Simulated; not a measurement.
# Sm3Pd3Bi3, PBE: a self-consistent calculation at fixed positions

Program: an electronic-structure code (development build), plane waves with its own PAW datasets. The cell is a known structure type with other elements put in, then strained and with its atoms displaced. It was generated, and needn't be a real material.

## Input

Lengths are in Å, energies in eV and positions fractional. Keys for the starting density, mixing and convergence are left out.

```yaml
crystal:
  lattice:
    - [3.920731, 6.659038, -0.001411]
    - [-3.850157, 6.618292, -0.08587]
    - [0.042224, -0.025192, 3.876115]
  atoms:
    - { symbol: Sm, position: [0.601943, 0.407182, 0.504505] }
    - { symbol: Sm, position: [0.402806, 0.000106, 0.46835] }
    - { symbol: Sm, position: [0.986618, 0.609043, 0.489355] }
    - { symbol: Pd, position: [0.014082, 0.000853, 0.497819] }
    - { symbol: Pd, position: [0.33157, 0.344439, 0.007] }
    - { symbol: Pd, position: [0.65957, 0.677714, 0.9715] }
    - { symbol: Bi, position: [0.25224, 0.740852, 0.969142] }
    - { symbol: Bi, position: [0.748237, 0.999867, 0.005583] }
    - { symbol: Bi, position: [0.991631, 0.270197, 0.978175] }
kpoints:
  mp_grid: { grid: [3, 3, 5], shift: [0.5, 0.5, 0.0] }
magnetization:
  spin_polarized: false
scf:
  occupations: { method: fermi_dirac }
  lower_state_search: "off"
hamiltonian:
  pseudopotentials: { kind: paw }
  xc: pbe
basis:
  ecutwfc: 420
```

## Result

- Free energy: -82834.4299 eV per cell, -9203.8255 eV per atom (its zero depends on the PAW datasets)
- Energy extrapolated to zero smearing: -82833.2396 eV per cell
- Valence electrons: 147
- k-points at the start of the run: 23
- Spin: not polarised

Electrons near each atom are the smooth valence density's integral over a sphere (radii in Å: Sm 1.40, Pd 1.40, Bi 1.40). The spheres may overlap, only waves up to 11 Å⁻¹ are summed, and the values aren't ionic charges.

| Atom | Electrons |
|---|---|
| Sm 1 | 13.78 |
| Sm 2 | 13.77 |
| Sm 3 | 13.79 |
| Pd 4 | 17.55 |
| Pd 5 | 17.33 |
| Pd 6 | 17.39 |
| Bi 7 | 13.06 |
| Bi 8 | 13.03 |
| Bi 9 | 13.05 |

Long-wave Fourier components of the smooth valence density, as its integral over the cell times exp(-iG·r), in electrons:

| h k l | d, Å | Re | Im |
|---|---|---|---|
| 1 0 0 | 6.737 | 3.46 | 0.26 |
| 0 1 0 | 6.674 | 2.18 | 2.27 |
| 1 1 0 | 6.638 | 3.31 | -1.16 |
| 1 -1 0 | 3.885 | 16.5 | -1.65 |
| 0 0 1 | 3.875 | 11.2 | 2.06 |
| 2 1 0 | 3.863 | 17.3 | -0.81 |
| 1 2 0 | 3.828 | 15.1 | -4.34 |
| 0 1 -1 | 3.389 | -9.55 | 3.05 |
| 1 0 1 | 3.377 | -12.8 | 0.85 |
| 2 0 0 | 3.369 | 7.12 | -0.49 |
| 1 1 -1 | 3.366 | -14.0 | -0.02 |
| 1 0 -1 | 3.341 | -9.49 | -0.70 |
| 0 2 0 | 3.337 | 6.81 | 2.27 |
| 1 1 1 | 3.328 | -7.68 | 5.73 |

This state isn't known to be the ground state.
